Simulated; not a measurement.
# O6Ti2La2, PBE +U: a self-consistent calculation at fixed positions

Program: an electronic-structure code (development build), plane waves with its own PAW datasets. The cell matches entry 4124868 of the Crystallography Open Database, at 1.033 times its volume per atom.

## Input

Lengths are in Å, energies in eV and positions fractional. Keys for the starting density, mixing and convergence are left out.

```yaml
crystal:
  lattice:
    - [7.92583106, 0.0, 0.0]
    - [0.0, 3.96291553, 0.0]
    - [0.0, 0.0, 3.96291553]
  atoms:
    - { symbol: O, position: [0.25, 0.5, 0.0] }
    - { symbol: O, position: [0.75, 0.5, 0.0] }
    - { symbol: O, position: [0.0, 0.5, 0.5] }
    - { symbol: O, position: [0.5, 0.5, 0.5] }
    - { symbol: O, position: [0.25, 0.0, 0.5] }
    - { symbol: O, position: [0.75, 0.0, 0.5] }
    - { symbol: Ti, position: [0.25, 0.5, 0.5], spin: 1.0 }
    - { symbol: Ti, position: [0.75, 0.5, 0.5], spin: -1.0 }
    - { symbol: La, position: [0.0, 0.0, 0.0] }
    - { symbol: La, position: [0.5, 0.0, 0.0] }
kpoints:
  mp_grid: { grid: [3, 5, 5], shift: [0.5, 0.5, 0.5] }
magnetization:
  spin_polarized: true
scf:
  occupations: { method: gaussian, width: 0.2985 }
hamiltonian:
  pseudopotentials: { kind: paw }
  xc: pbe
  hubbard:
    projectors: all-electron-ortho-atomic
    sites: [{ species: Ti, l: d, u: 2.42, j: 0.92 }]
basis:
  ecutwfc: 420
```

## Result

- Free energy: -20918.3278 eV per cell, -2091.8328 eV per atom (its zero depends on the PAW datasets)
- Energy extrapolated to zero smearing: -20918.2474 eV per cell
- Valence electrons: 82
- k-points at the start of the run: 12
- Spin: collinear
- Total spin moment of the cell: about 0.0 μB

Electrons near each atom are the smooth valence density's integral over a sphere (radii in Å: O 0.95, Ti 1.40, La 1.40). The spheres may overlap, only waves up to 11 Å⁻¹ are summed, and the values aren't ionic charges. The spin moments are the program's own, from other spheres that don't overlap.

| Atom | Electrons | Spin moment, μB |
|---|---|---|
| O 1 | 5.73 | 0.00 |
| O 2 | 5.73 | 0.00 |
| O 3 | 5.73 | 0.00 |
| O 4 | 5.73 | 0.00 |
| O 5 | 5.73 | 0.00 |
| O 6 | 5.73 | 0.00 |
| Ti 7 | 11.98 | 0.08 |
| Ti 8 | 11.98 | -0.08 |
| La 9 | 8.13 | 0.00 |
| La 10 | 8.13 | 0.00 |

Long-wave Fourier components of the smooth valence density, as the integral over the cell of the density times exp(-iG·r), in electrons:

| h k l | d, Å | Re | Im |
|---|---|---|---|
| 0 0 1 | 3.963 | -16.0 | 0.00 |
| 0 1 0 | 3.963 | -16.0 | 0.00 |
| 2 0 0 | 3.963 | -16.0 | 0.00 |
| 0 1 1 | 2.802 | 12.2 | 0.00 |
| 0 1 -1 | 2.802 | 12.2 | 0.00 |
| 2 0 1 | 2.802 | 12.2 | 0.00 |
| 2 0 -1 | 2.802 | 12.2 | 0.00 |
| 2 1 0 | 2.802 | 12.2 | 0.00 |
| 2 -1 0 | 2.802 | 12.2 | 0.00 |
| 2 1 1 | 2.288 | 14.8 | 0.00 |
| 2 1 -1 | 2.288 | 14.8 | 0.00 |
| 2 -1 1 | 2.288 | 14.8 | 0.00 |
| 2 -1 -1 | 2.288 | 14.8 | 0.00 |
| 0 0 2 | 1.982 | 30.1 | 0.00 |

This state isn't known to be the ground state.
